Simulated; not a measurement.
# F6TlDy3, PBE: a self-consistent calculation at fixed positions

Program: an electronic-structure code (development build), plane waves with its own PAW datasets. The cell is a known structure type with other elements put in, at an estimated volume. It was generated, and needn't be a real material.

## Input

Lengths are in Å, energies in eV and positions fractional. Keys for the starting density, mixing and convergence are left out.

```yaml
crystal:
  lattice:
    - [0.0, 6.08478489, 0.0]
    - [6.08478489, 0.0, 0.0]
    - [3.04239245, 3.04239245, -4.3193902]
  atoms:
    - { symbol: F, position: [0.0, 0.29, 0.0] }
    - { symbol: F, position: [0.29, 0.0, 0.0] }
    - { symbol: F, position: [0.0, 0.71, 0.0] }
    - { symbol: F, position: [0.71, 0.0, 0.0] }
    - { symbol: Tl, position: [0.0, 0.0, 0.0] }
    - { symbol: F, position: [0.21, 0.21, 0.58] }
    - { symbol: F, position: [0.79, 0.79, 0.42] }
    - { symbol: Dy, position: [0.5, 0.5, 0.0] }
    - { symbol: Dy, position: [0.75, 0.25, 0.5] }
    - { symbol: Dy, position: [0.25, 0.75, 0.5] }
kpoints:
  mp_grid: { grid: [4, 4, 4], shift: [0.0, 0.0, 0.5] }
magnetization:
  spin_polarized: true
scf:
  occupations: { method: fermi_dirac }
hamiltonian:
  pseudopotentials: { kind: paw }
  xc: pbe
basis:
  ecutwfc: 420
```

## Result

- Free energy: -48100.3181 eV per cell, -4810.0318 eV per atom (its zero depends on the PAW datasets)
- Energy extrapolated to zero smearing: -48100.1316 eV per cell
- Valence electrons: 115
- k-points at the start of the run: 32 (the crystal's symmetry wasn't imposed)
- Spin: collinear
- Total spin moment of the cell: about 14.6 μB

Electrons near each atom are the smooth valence density's integral over a sphere (radii in Å: F 0.96, Tl 1.40, Dy 1.40). The spheres may overlap, only waves up to 11 Å⁻¹ are summed, and the values aren't ionic charges. The spin moments are the program's own, from other spheres that don't overlap.

| Atom | Electrons | Spin moment, μB |
|---|---|---|
| F 1 | 6.93 | 0.01 |
| F 2 | 6.93 | 0.01 |
| F 3 | 6.93 | 0.01 |
| F 4 | 6.93 | 0.01 |
| Tl 5 | 14.61 | 0.00 |
| F 6 | 6.87 | 0.04 |
| F 7 | 6.87 | 0.04 |
| Dy 8 | 17.86 | 4.38 |
| Dy 9 | 17.82 | 4.40 |
| Dy 10 | 17.82 | 4.40 |

Long-wave Fourier components of the smooth valence density, as its integral over the cell times exp(-iG·r), in electrons:

| h k l | d, Å | Re | Im |
|---|---|---|---|
| 0 1 1 | 4.975 | 6.40 | 0.00 |
| 1 0 1 | 4.975 | 6.39 | 0.00 |
| 0 1 0 | 4.975 | 6.39 | 0.00 |
| 1 0 0 | 4.975 | 6.40 | 0.00 |
| 0 0 1 | 4.319 | 7.60 | 0.00 |
| 1 1 1 | 4.303 | 0.05 | 0.00 |
| 1 -1 0 | 4.303 | 0.05 | 0.00 |
| 1 1 2 | 3.048 | 30.4 | 0.00 |
| 1 -1 1 | 3.048 | 30.4 | 0.00 |
| 1 -1 -1 | 3.048 | 30.4 | 0.00 |
| 1 1 0 | 3.048 | 30.4 | 0.00 |
| 0 2 1 | 3.042 | 57.8 | 0.00 |
| 2 0 1 | 3.042 | 57.8 | 0.00 |
| 0 1 2 | 2.603 | -4.69 | 0.00 |

This state isn't known to be the ground state. An open f shell has many self-consistent states, and a run often ends in a higher one.
